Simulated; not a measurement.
# Sc6Sn2B2, r2SCAN: a self-consistent calculation at fixed positions

Program: an electronic-structure code (development build), plane waves with its own PAW datasets. The cell is disordered. It was generated, and needn't be a real material.

## Input

Lengths are in Å, energies in eV and positions fractional. Keys for the starting density, mixing and convergence are left out.

```yaml
crystal:
  lattice:
    - [6.512606, -0.41394, 0.987538]
    - [0.481443, 6.132084, 0.696098]
    - [-0.752559, 0.396518, 5.233293]
  atoms:
    - { symbol: Sc, position: [0.437837, 0.012548, 0.061375] }
    - { symbol: Sc, position: [0.490909, 0.235966, 0.514347] }
    - { symbol: Sc, position: [0.759289, 0.394737, 0.067342] }
    - { symbol: Sc, position: [0.17258, 0.410611, 0.836247] }
    - { symbol: Sc, position: [0.636649, 0.692239, 0.531769] }
    - { symbol: Sc, position: [0.861022, 0.012021, 0.795335] }
    - { symbol: Sn, position: [0.059456, 0.701204, 0.184781] }
    - { symbol: Sn, position: [0.246489, 0.861088, 0.644464] }
    - { symbol: B, position: [0.839921, 0.98939, 0.273275] }
    - { symbol: B, position: [0.449215, 0.633325, 0.966429] }
kpoints:
  mp_grid: { grid: [3, 3, 4], shift: [0.0, 0.0, 0.5] }
magnetization:
  spin_polarized: false
scf:
  occupations: { method: fermi_dirac }
  lower_state_search: "off"
hamiltonian:
  pseudopotentials: { kind: paw }
  xc: r2scan
basis:
  ecutwfc: 500
```

## Result

- Free energy: -25231.1805 eV per cell, -2523.1180 eV per atom (its zero depends on the PAW datasets)
- Energy extrapolated to zero smearing: -25231.0090 eV per cell
- Valence electrons: 100
- k-points at the start of the run: 18
- Spin: not polarised

Electrons near each atom are the smooth valence density's integral over a sphere (radii in Å: Sc 1.40, Sn 1.40, B 1.15). The spheres may overlap, only waves up to 11 Å⁻¹ are summed, and the values aren't ionic charges.

| Atom | Electrons |
|---|---|
| Sc 1 | 9.59 |
| Sc 2 | 9.57 |
| Sc 3 | 9.55 |
| Sc 4 | 9.55 |
| Sc 5 | 9.52 |
| Sc 6 | 9.57 |
| Sn 7 | 12.38 |
| Sn 8 | 12.52 |
| B 9 | 2.50 |
| B 10 | 2.53 |

Long-wave Fourier components of the smooth valence density, as its integral over the cell times exp(-iG·r), in electrons:

| h k l | d, Å | Re | Im |
|---|---|---|---|
| 1 0 0 | 6.597 | -2.85 | -3.81 |
| 0 1 0 | 6.093 | 5.85 | 9.95 |
| 0 0 1 | 5.221 | 5.41 | 8.42 |
| 1 1 0 | 4.548 | 2.37 | 6.47 |
| 1 -1 0 | 4.407 | -12.5 | -11.9 |
| 0 1 1 | 4.357 | -0.85 | 0.42 |
| 1 0 -1 | 4.099 | 3.82 | 2.40 |
| 1 0 1 | 4.089 | 18.9 | -0.24 |
| 1 1 1 | 3.670 | 1.41 | 5.71 |
| 0 1 -1 | 3.662 | -7.76 | -12.2 |
| 1 -1 -1 | 3.602 | 3.02 | -4.64 |
| 2 0 0 | 3.298 | -2.72 | -3.29 |
| 1 1 -1 | 3.230 | -6.44 | -2.67 |
| 1 -1 1 | 3.174 | -25.7 | 12.4 |

This state isn't known to be the ground state.
